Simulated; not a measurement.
# PrSb, PBE: a self-consistent calculation at fixed positions

Program: an electronic-structure code (development build), plane waves with its own PAW datasets. The cell is a slab in vacuum. It was generated, and needn't be a real material.

## Input

Lengths are in Å, energies in eV and positions fractional. Keys for the starting density, mixing and convergence are left out.

```yaml
crystal:
  lattice:
    - [4.303561, 0.0, 0.0]
    - [2.104412, -3.785914, 0.0]
    - [0.0, 0.0, 12.843332]
  atoms:
    - { symbol: Pr, position: [0.25238, 0.255635, 0.208609] }
    - { symbol: Sb, position: [0.61303, 0.560031, 0.062728] }
kpoints:
  mp_grid: { grid: [5, 5, 1], shift: [0.0, 0.5, 0.0] }
magnetization:
  spin_polarized: false
scf:
  occupations: { method: fermi_dirac }
  lower_state_search: "off"
hamiltonian:
  pseudopotentials: { kind: paw }
  xc: pbe
basis:
  ecutwfc: 420
```

## Result

- Free energy: -13417.9265 eV per cell, -6708.9633 eV per atom (its zero depends on the PAW datasets)
- Energy extrapolated to zero smearing: -13417.6564 eV per cell
- Valence electrons: 28
- k-points at the start of the run: 13
- Spin: not polarised

Electrons near each atom are the smooth valence density's integral over a sphere (radii in Å: Pr 1.40, Sb 1.40). The spheres may overlap, only waves up to 11 Å⁻¹ are summed, and the values aren't ionic charges.

| Atom | Electrons |
|---|---|
| Pr 1 | 10.40 |
| Sb 2 | 13.07 |

Long-wave Fourier components of the smooth valence density, as its integral over the cell times exp(-iG·r), in electrons:

| h k l | d, Å | Re | Im |
|---|---|---|---|
| 0 0 1 | 12.843 | 16.7 | -17.4 |
| 0 0 2 | 6.422 | 0.25 | -14.7 |
| 0 0 3 | 4.281 | -1.79 | -4.66 |
| 0 1 0 | 3.786 | -10.1 | -3.41 |
| 1 0 0 | 3.761 | -8.08 | -0.39 |
| 1 1 0 | 3.721 | -2.31 | -8.89 |
| 0 1 1 | 3.631 | -14.2 | 5.62 |
| 0 1 -1 | 3.631 | -3.54 | -2.35 |
| 1 0 1 | 3.610 | -11.3 | 7.43 |
| 1 0 -1 | 3.610 | -3.02 | 1.15 |
| 1 1 1 | 3.574 | -0.66 | -3.36 |
| 1 1 -1 | 3.574 | 5.72 | -13.0 |
| 0 1 2 | 3.261 | -6.58 | 14.3 |
| 0 1 -2 | 3.261 | -5.26 | 1.43 |

This state isn't known to be the ground state.
